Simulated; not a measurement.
# H4Ti2Nb2, a composed functional: a self-consistent calculation at fixed positions

Program: an electronic-structure code (development build), plane waves with its own PAW datasets. The cell is a known structure type with other elements put in, at an estimated volume. It was generated, and needn't be a real material.

## Input

Lengths are in Å, energies in eV and positions fractional. Keys for the starting density, mixing and convergence are left out.

```yaml
crystal:
  lattice:
    - [4.944481, 0.0, 0.0]
    - [-0.605447, 4.895635, 0.0]
    - [0.0, 0.0, 2.977401]
  atoms:
    - { symbol: H, position: [0.0, 0.0, 0.0] }
    - { symbol: Ti, position: [0.274, 0.231, 0.5] }
    - { symbol: Ti, position: [0.726, 0.769, 0.5] }
    - { symbol: H, position: [0.5, 0.0, 0.0] }
    - { symbol: H, position: [0.0, 0.5, 0.5] }
    - { symbol: H, position: [0.5, 0.5, 0.0] }
    - { symbol: Nb, position: [0.2, 0.736, 0.0] }
    - { symbol: Nb, position: [0.8, 0.264, 0.0] }
kpoints:
  mp_grid: { grid: [4, 4, 6], shift: [0.5, 0.5, 0.0] }
magnetization:
  spin_polarized: false
scf:
  occupations: { method: fermi_dirac, width: 0.0229 }
  lower_state_search: "off"
hamiltonian:
  pseudopotentials: { kind: paw }
  xc: { exchange: r2scan, correlation: pbesol }
total_charge: 1
basis:
  ecutwfc: 500
```

## Result

- Free energy: -14239.3114 eV per cell, -1779.9139 eV per atom (its zero depends on the PAW datasets)
- Energy extrapolated to zero smearing: -14239.3078 eV per cell
- Valence electrons: 53
- k-points at the start of the run: 32
- Spin: not polarised

Electrons near each atom are the smooth valence density's integral over a sphere (radii in Å: H 0.66, Ti 1.40, Nb 1.40). The spheres may overlap, only waves up to 11 Å⁻¹ are summed, and the values aren't ionic charges.

| Atom | Electrons |
|---|---|
| H 1 | 0.83 |
| Ti 2 | 10.94 |
| Ti 3 | 10.94 |
| H 4 | 0.75 |
| H 5 | 0.76 |
| H 6 | 0.71 |
| Nb 7 | 11.63 |
| Nb 8 | 11.63 |

Long-wave Fourier components of the smooth valence density, as its integral over the cell times exp(-iG·r), in electrons:

| h k l | d, Å | Re | Im |
|---|---|---|---|
| 1 0 0 | 4.907 | 3.30 | 0.00 |
| 0 1 0 | 4.896 | 0.62 | 0.00 |
| 1 1 0 | 3.271 | -1.81 | 0.00 |
| 0 0 1 | 2.977 | 0.31 | 0.00 |
| 1 0 1 | 2.546 | 4.24 | 0.00 |
| 1 0 -1 | 2.546 | 4.24 | 0.00 |
| 0 1 1 | 2.544 | -1.37 | 0.00 |
| 0 1 -1 | 2.544 | -1.37 | 0.00 |
| 2 0 0 | 2.454 | -17.8 | 0.00 |
| 0 2 0 | 2.448 | -19.8 | 0.00 |
| 1 -1 1 | 2.320 | -19.2 | 0.00 |
| 1 -1 -1 | 2.320 | -19.2 | 0.00 |
| 2 -1 0 | 2.310 | -9.36 | 0.00 |
| 1 -2 0 | 2.306 | 2.84 | 0.00 |

This state isn't known to be the ground state.
